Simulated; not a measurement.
# Pd6Ta2, r2SCAN: a self-consistent calculation at fixed positions

Program: an electronic-structure code (development build), plane waves with its own PAW datasets. The cell is strained, with displaced atoms. It was generated, and needn't be a real material.

## Input

Lengths are in Å, energies in eV and positions fractional. Keys for the starting density, mixing and convergence are left out.

```yaml
crystal:
  lattice:
    - [-1.905845, 1.903088, 3.909585]
    - [3.796786, 0.001546, -0.008]
    - [1.908936, 5.70303, -3.90505]
  atoms:
    - { symbol: Pd, position: [0.099495, 0.18362, 0.624501] }
    - { symbol: Pd, position: [0.616697, 0.248165, 0.133711] }
    - { symbol: Pd, position: [0.35186, 0.808876, 0.876606] }
    - { symbol: Pd, position: [0.860079, 0.757776, 0.400767] }
    - { symbol: Ta, position: [0.013943, 0.022523, 0.009657] }
    - { symbol: Ta, position: [0.482284, 0.014046, 0.482864] }
    - { symbol: Pd, position: [0.20912, 0.423565, 0.289737] }
    - { symbol: Pd, position: [0.760947, 0.504821, 0.748714] }
kpoints:
  mp_grid: { grid: [4, 5, 3], shift: [0.5, 0.0, 0.5] }
magnetization:
  spin_polarized: false
scf:
  occupations: { method: fermi_dirac }
  lower_state_search: "off"
hamiltonian:
  pseudopotentials: { kind: paw }
  xc: r2scan
basis:
  ecutwfc: 500
```

## Result

- Free energy: -61803.4843 eV per cell, -7725.4355 eV per atom (its zero depends on the PAW datasets)
- Energy extrapolated to zero smearing: -61803.4420 eV per cell
- Valence electrons: 134
- k-points at the start of the run: 30
- Spin: not polarised

Electrons near each atom are the smooth valence density's integral over a sphere (radii in Å: Pd 1.40, Ta 1.40). The spheres may overlap, only waves up to 11 Å⁻¹ are summed, and the values aren't ionic charges.

| Atom | Electrons |
|---|---|
| Pd 1 | 18.05 |
| Pd 2 | 17.70 |
| Pd 3 | 17.76 |
| Pd 4 | 18.01 |
| Ta 5 | 11.25 |
| Ta 6 | 11.49 |
| Pd 7 | 17.99 |
| Pd 8 | 17.77 |

Long-wave Fourier components of the smooth valence density, as the integral over the cell of the density times exp(-iG·r), in electrons:

| h k l | d, Å | Re | Im |
|---|---|---|---|
| 0 0 1 | 6.835 | -6.43 | -0.09 |
| 1 0 0 | 4.298 | 6.19 | -0.60 |
| 1 0 -1 | 3.904 | -11.7 | -3.87 |
| 1 0 1 | 3.421 | -12.0 | 1.23 |
| 1 -1 -1 | 3.420 | -23.0 | 0.02 |
| 0 0 2 | 3.417 | -6.25 | 6.07 |
| 0 1 0 | 3.409 | 1.30 | -7.06 |
| 1 -1 0 | 3.321 | 2.72 | -8.47 |
| 0 1 1 | 3.318 | -6.22 | 2.29 |
| 1 0 -2 | 2.888 | -7.26 | 0.25 |
| 1 -1 -2 | 2.850 | 6.17 | 4.85 |
| 0 1 -1 | 2.839 | 9.13 | -3.83 |
| 0 1 2 | 2.688 | -7.61 | 3.49 |
| 1 -1 1 | 2.686 | -9.63 | -5.60 |

This state isn't known to be the ground state.
